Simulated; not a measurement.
# CsCrP2S7, a composed functional: a self-consistent calculation at fixed positions

Program: an electronic-structure code (development build), plane waves with its own PAW datasets. The cell is disordered. It was generated, and needn't be a real material.

## Input

Lengths are in Å, energies in eV and positions fractional. Keys for the starting density, mixing and convergence are left out.

```yaml
crystal:
  lattice:
    - [7.264227, 0.576217, 0.553038]
    - [0.934804, 6.621982, -1.522346]
    - [0.393965, 0.143743, 6.359724]
  atoms:
    - { symbol: Cs, position: [0.194035, 0.359991, 0.100753] }
    - { symbol: Cr, position: [0.412913, 0.837048, 0.23184] }
    - { symbol: P, position: [0.336715, 0.805816, 0.697155] }
    - { symbol: P, position: [0.49758, 0.16015, 0.559011] }
    - { symbol: S, position: [0.708153, 0.395065, 0.984064] }
    - { symbol: S, position: [0.799085, 0.120787, 0.241214] }
    - { symbol: S, position: [0.037294, 0.622384, 0.679483] }
    - { symbol: S, position: [0.652978, 0.493969, 0.600678] }
    - { symbol: S, position: [0.999522, 0.193462, 0.607047] }
    - { symbol: S, position: [0.781433, 0.98581, 0.817477] }
    - { symbol: S, position: [0.780118, 0.774246, 0.380921] }
kpoints:
  mp_grid: { grid: [3, 3, 3], shift: [0.5, 0.5, 0.0] }
magnetization:
  spin_polarized: false
scf:
  occupations: { method: fermi_dirac }
  lower_state_search: "off"
hamiltonian:
  pseudopotentials: { kind: paw }
  xc: { exchange: { pbe: 0.17, rpw86: 0.83 }, correlation: lyp }
basis:
  ecutwfc: 420
```

## Result

- Free energy: -17040.2201 eV per cell, -1549.1109 eV per atom (its zero depends on the PAW datasets)
- Energy extrapolated to zero smearing: -17039.9573 eV per cell
- Valence electrons: 75
- k-points at the start of the run: 14
- Spin: not polarised

Electrons near each atom are the smooth valence density's integral over a sphere (radii in Å: Cs 1.40, Cr 1.40, P 1.39, S 1.32). The spheres may overlap, only waves up to 11 Å⁻¹ are summed, and the values aren't ionic charges.

| Atom | Electrons |
|---|---|
| Cs 1 | 6.66 |
| Cr 2 | 12.58 |
| P 3 | 3.88 |
| P 4 | 3.87 |
| S 5 | 4.95 |
| S 6 | 4.94 |
| S 7 | 4.95 |
| S 8 | 4.94 |
| S 9 | 4.93 |
| S 10 | 4.89 |
| S 11 | 4.95 |

Long-wave Fourier components of the smooth valence density, as its integral over the cell times exp(-iG·r), in electrons:

| h k l | d, Å | Re | Im |
|---|---|---|---|
| 1 0 0 | 7.047 | -5.14 | 6.16 |
| 0 1 0 | 6.555 | 4.10 | 3.32 |
| 0 0 1 | 6.150 | -4.44 | -4.07 |
| 1 1 0 | 5.460 | 0.18 | -8.37 |
| 1 0 1 | 5.121 | -5.24 | 6.54 |
| 0 1 -1 | 5.093 | -7.84 | 1.91 |
| 1 -1 0 | 4.333 | -9.87 | 9.37 |
| 1 0 -1 | 4.264 | 4.02 | -12.3 |
| 1 1 -1 | 4.179 | 9.31 | -3.06 |
| 1 -1 1 | 4.079 | 7.42 | 8.66 |
| 0 1 1 | 4.054 | 3.11 | -10.2 |
| 1 1 1 | 3.994 | -6.86 | 4.73 |
| 2 0 0 | 3.524 | -3.15 | 6.70 |
| 2 1 0 | 3.448 | -9.21 | 17.6 |

This state isn't known to be the ground state.
